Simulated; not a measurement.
# In2H6, a composed functional: a self-consistent calculation at fixed positions

Program: an electronic-structure code (development build), plane waves with its own PAW datasets. The cell is a known structure type with other elements put in, then strained and with its atoms displaced. It was generated, and needn't be a real material.

## Input

Lengths are in Å, energies in eV and positions fractional. Keys for the starting density, mixing and convergence are left out.

```yaml
crystal:
  lattice:
    - [4.247641, -0.032924, -0.024626]
    - [-0.032924, 4.25778, -0.004832]
    - [-0.024626, -0.004832, 4.258392]
  atoms:
    - { symbol: In, position: [0.998726, 0.987805, 0.979095] }
    - { symbol: In, position: [0.490011, 0.506638, 0.53037] }
    - { symbol: H, position: [0.248948, 0.989744, 0.516888] }
    - { symbol: H, position: [0.526826, 0.740746, 0.010243] }
    - { symbol: H, position: [0.733122, 0.98955, 0.523396] }
    - { symbol: H, position: [0.510262, 0.277209, 0.00619] }
    - { symbol: H, position: [0.004251, 0.499236, 0.771861] }
    - { symbol: H, position: [0.004799, 0.513482, 0.263777] }
kpoints:
  mp_grid: { grid: [4, 4, 4], shift: [0.0, 0.0, 0.5] }
magnetization:
  spin_polarized: false
scf:
  occupations: { method: fermi_dirac }
  lower_state_search: "off"
hamiltonian:
  pseudopotentials: { kind: paw }
  xc: { exchange: { pbe: 0.84, slater: 0.16 }, correlation: lda }
basis:
  ecutwfc: 420
```

## Result

- Free energy: -11335.9518 eV per cell, -1416.9940 eV per atom (its zero depends on the PAW datasets)
- Energy extrapolated to zero smearing: -11335.9213 eV per cell
- Valence electrons: 32
- k-points at the start of the run: 32
- Spin: not polarised

Electrons near each atom are the smooth valence density's integral over a sphere (radii in Å: In 1.40, H 0.66). The spheres may overlap, only waves up to 11 Å⁻¹ are summed, and the values aren't ionic charges.

| Atom | Electrons |
|---|---|
| In 1 | 11.24 |
| In 2 | 11.24 |
| H 3 | 0.60 |
| H 4 | 0.60 |
| H 5 | 0.60 |
| H 6 | 0.58 |
| H 7 | 0.61 |
| H 8 | 0.58 |

Long-wave Fourier components of the smooth valence density, as its integral over the cell times exp(-iG·r), in electrons:

| h k l | d, Å | Re | Im |
|---|---|---|---|
| 0 0 1 | 4.258 | 0.14 | 3.20 |
| 0 1 0 | 4.257 | -0.21 | 1.33 |
| 1 0 0 | 4.247 | -0.04 | -0.38 |
| 1 -1 0 | 3.030 | 13.8 | 0.26 |
| 1 0 -1 | 3.025 | 13.5 | 1.07 |
| 0 1 -1 | 3.014 | 13.3 | 0.43 |
| 0 1 1 | 3.007 | 13.2 | -0.07 |
| 1 0 1 | 2.990 | 13.5 | 0.33 |
| 1 1 0 | 2.984 | 13.5 | 0.88 |
| 1 -1 -1 | 2.477 | 0.43 | -3.05 |
| 1 -1 1 | 2.461 | 0.17 | 0.91 |
| 1 1 -1 | 2.455 | 0.20 | -1.59 |
| 1 1 1 | 2.432 | 0.05 | 2.33 |
| 0 0 2 | 2.129 | 10.9 | -0.72 |

This state isn't known to be the ground state.
